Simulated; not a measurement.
# F5CdPt, a composed functional: a self-consistent calculation at fixed positions

Program: an electronic-structure code (development build), plane waves with its own PAW datasets. The cell is a crystal's, with a point defect. It was generated, and needn't be a real material.

## Input

Lengths are in Å, energies in eV and positions fractional. Keys for the starting density, mixing and convergence are left out.

```yaml
crystal:
  lattice:
    - [5.152765, -0.065406, 0.066129]
    - [-2.633026, 4.314689, 0.05792]
    - [-2.532283, 1.560089, 4.847817]
  atoms:
    - { symbol: F, position: [0.217565, 0.055696, 0.736569] }
    - { symbol: F, position: [0.934082, 0.378005, 0.759995] }
    - { symbol: F, position: [0.666656, 0.813672, 0.76431] }
    - { symbol: F, position: [0.748487, 0.940582, 0.225608] }
    - { symbol: F, position: [0.394129, 0.239681, 0.307381] }
    - { symbol: Cd, position: [0.430787, 0.472051, 0.538797] }
    - { symbol: Pt, position: [0.00298, 0.996745, 0.055457] }
kpoints:
  mp_grid: { grid: [4, 5, 4], shift: [0.0, 0.0, 0.5] }
magnetization:
  spin_polarized: false
scf:
  occupations: { method: fermi_dirac }
  lower_state_search: "off"
hamiltonian:
  pseudopotentials: { kind: paw }
  xc: { exchange: rpbe, correlation: pbe }
basis:
  ecutwfc: 420
```

## Result

- Free energy: -24845.3253 eV per cell, -3549.3322 eV per atom (its zero depends on the PAW datasets)
- Energy extrapolated to zero smearing: -24845.2677 eV per cell
- Valence electrons: 73
- k-points at the start of the run: 40
- Spin: not polarised

Electrons near each atom are the smooth valence density's integral over a sphere (radii in Å: F 0.96, Cd 1.40, Pt 1.40). The spheres may overlap, only waves up to 11 Å⁻¹ are summed, and the values aren't ionic charges.

| Atom | Electrons |
|---|---|
| F 1 | 6.78 |
| F 2 | 6.70 |
| F 3 | 6.73 |
| F 4 | 6.80 |
| F 5 | 6.72 |
| Cd 6 | 19.09 |
| Pt 7 | 17.35 |

Long-wave Fourier components of the smooth valence density, as its integral over the cell times exp(-iG·r), in electrons:

| h k l | d, Å | Re | Im |
|---|---|---|---|
| 0 0 1 | 4.846 | -3.57 | 6.09 |
| 1 -1 -1 | 4.268 | -1.42 | 4.48 |
| 1 0 0 | 4.229 | -2.08 | -2.82 |
| 0 1 0 | 4.058 | 7.57 | -7.06 |
| 1 -1 0 | 3.807 | 34.0 | 5.74 |
| 0 1 1 | 3.757 | 24.4 | -4.40 |
| 1 0 -1 | 3.669 | 24.2 | 8.58 |
| 1 0 1 | 2.855 | 24.4 | 8.97 |
| 1 -1 -2 | 2.817 | 9.88 | 11.2 |
| 0 1 -1 | 2.714 | 22.9 | 13.0 |
| 2 -1 -1 | 2.575 | 10.3 | 16.8 |
| 1 -2 -1 | 2.524 | 4.47 | 2.35 |
| 1 1 0 | 2.467 | 5.96 | 4.95 |
| 0 1 2 | 2.454 | -8.52 | -1.50 |

This state isn't known to be the ground state.
